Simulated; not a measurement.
# La3O7Mg, PBE: a self-consistent calculation at fixed positions

Program: an electronic-structure code (development build), plane waves with its own PAW datasets. The system is an isolated atom, molecule or cluster in a periodic box.

## Input

Lengths are in Å, energies in eV and positions fractional. Keys for the starting density, mixing and convergence are left out.

```yaml
crystal:
  lattice:
    - [16.937912, 0.0, 0.0]
    - [0.0, 16.937912, 0.0]
    - [0.0, 0.0, 16.937912]
  atoms:
    - { symbol: La, position: [0.5, 0.5, 0.5] }
    - { symbol: O, position: [0.574206036, 0.37717163, 0.49743299] }
    - { symbol: O, position: [0.356524381, 0.497149941, 0.49743299] }
    - { symbol: O, position: [0.569269583, 0.62567843, 0.49743299] }
    - { symbol: La, position: [0.5, 0.316125195, 0.374729889] }
    - { symbol: O, position: [0.424679281, 0.435184131, 0.377553601] }
    - { symbol: La, position: [0.659240421, 0.591937403, 0.374729889] }
    - { symbol: O, position: [0.640768532, 0.321825313, 0.377553601] }
    - { symbol: O, position: [0.593792608, 0.467178347, 0.377553601] }
    - { symbol: O, position: [0.583919702, 0.710996339, 0.377553601] }
    - { symbol: Mg, position: [0.5, 0.5, 0.309014421] }
kpoints:
  mp_grid: { grid: [1, 1, 1], shift: [0.0, 0.0, 0.0] }
magnetization:
  spin_polarized: false
scf:
  occupations: { method: gaussian, width: 0.0369 }
  lower_state_search: "off"
hamiltonian:
  pseudopotentials: { kind: paw }
  xc: pbe
basis:
  ecutwfc: 420
```

## Result

- Free energy: -24637.5463 eV per cell, -2239.7769 eV per atom (its zero depends on the PAW datasets)
- Energy extrapolated to zero smearing: -24637.5231 eV per cell
- Valence electrons: 85
- k-points at the start of the run: 1
- Spin: not polarised

Electrons near each atom are the smooth valence density's integral over a sphere (radii in Å: La 1.40, O 0.95, Mg 1.40). The spheres may overlap, only waves up to 11 Å⁻¹ are summed, and the values aren't ionic charges.

| Atom | Electrons |
|---|---|
| La 1 | 8.20 |
| O 2 | 5.38 |
| O 3 | 5.32 |
| O 4 | 5.38 |
| La 5 | 8.19 |
| O 6 | 5.52 |
| La 7 | 8.20 |
| O 8 | 5.31 |
| O 9 | 5.52 |
| O 10 | 5.32 |
| Mg 11 | 9.07 |

Long-wave Fourier components of the smooth valence density, as its integral over the cell times exp(-iG·r), in electrons:

| h k l | d, Å | Re | Im |
|---|---|---|---|
| 0 0 1 | 16.938 | -64.5 | -40.6 |
| 0 1 0 | 16.938 | -63.2 | -6.96 |
| 1 0 0 | 16.938 | -70.2 | 17.5 |
| 0 1 1 | 11.977 | 43.3 | 33.4 |
| 0 1 -1 | 11.977 | 52.9 | -23.7 |
| 1 0 1 | 11.977 | 64.7 | 21.0 |
| 1 0 -1 | 11.977 | 41.4 | -45.7 |
| 1 1 0 | 11.977 | 48.9 | -1.96 |
| 1 -1 0 | 11.977 | 55.6 | -16.4 |
| 1 1 1 | 9.779 | -39.2 | -20.2 |
| 1 1 -1 | 9.779 | -35.1 | 22.3 |
| 1 -1 1 | 9.779 | -53.7 | -14.9 |
| 1 -1 -1 | 9.779 | -29.7 | 36.9 |
| 0 0 2 | 8.469 | 21.5 | 49.2 |

This state isn't known to be the ground state.
